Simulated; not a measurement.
# AlSi2Na2, a composed functional: a self-consistent calculation at fixed positions

Program: an electronic-structure code (development build), plane waves with its own PAW datasets. The cell is a crystal's, with a point defect. It was generated, and needn't be a real material.

## Input

Lengths are in Å, energies in eV and positions fractional. Keys for the starting density, mixing and convergence are left out.

```yaml
crystal:
  lattice:
    - [4.291027, -0.007879, 0.023657]
    - [-0.007879, 4.281473, -0.009132]
    - [0.042216, -0.016296, 7.614153]
  atoms:
    - { symbol: Al, position: [0.746016, 0.255401, 0.005327] }
    - { symbol: Si, position: [0.254703, 0.245605, 0.223797] }
    - { symbol: Si, position: [0.756905, 0.781232, 0.78886] }
    - { symbol: Na, position: [0.269418, 0.242686, 0.628124] }
    - { symbol: Na, position: [0.751253, 0.762717, 0.379792] }
kpoints:
  mp_grid: { grid: [4, 4, 3], shift: [0.5, 0.0, 0.5] }
magnetization:
  spin_polarized: false
scf:
  occupations: { method: fermi_dirac }
  lower_state_search: "off"
hamiltonian:
  pseudopotentials: { kind: paw }
  xc: { exchange: r2scan, correlation: pbesol }
basis:
  ecutwfc: 500
```

## Result

- Free energy: -4804.2606 eV per cell, -960.8521 eV per atom (its zero depends on the PAW datasets)
- Energy extrapolated to zero smearing: -4804.2110 eV per cell
- Valence electrons: 29
- k-points at the start of the run: 24
- Spin: not polarised

Electrons near each atom are the smooth valence density's integral over a sphere (radii in Å: Al 1.40, Si 1.40, Na 1.40). The spheres may overlap, only waves up to 11 Å⁻¹ are summed, and the values aren't ionic charges.

| Atom | Electrons |
|---|---|
| Al 1 | 1.83 |
| Si 2 | 2.92 |
| Si 3 | 2.92 |
| Na 4 | 8.21 |
| Na 5 | 8.21 |

Long-wave Fourier components of the smooth valence density, as its integral over the cell times exp(-iG·r), in electrons:

| h k l | d, Å | Re | Im |
|---|---|---|---|
| 0 0 1 | 7.614 | -8.19 | 0.15 |
| 1 0 0 | 4.291 | -0.85 | 1.35 |
| 0 1 0 | 4.281 | 1.41 | -1.38 |
| 0 0 2 | 3.807 | -2.07 | 0.17 |
| 1 0 1 | 3.756 | 7.20 | 0.28 |
| 0 1 -1 | 3.739 | -7.18 | -1.24 |
| 0 1 1 | 3.725 | 5.99 | -0.97 |
| 1 0 -1 | 3.720 | -6.13 | 1.35 |
| 1 -1 0 | 3.036 | 14.9 | -0.55 |
| 1 1 0 | 3.025 | -14.9 | 1.36 |
| 1 0 2 | 2.863 | -13.6 | 1.75 |
| 0 1 -2 | 2.851 | 13.5 | 0.19 |
| 0 1 2 | 2.839 | -13.7 | 0.85 |
| 1 0 -2 | 2.832 | 13.5 | -0.03 |

This state isn't known to be the ground state.
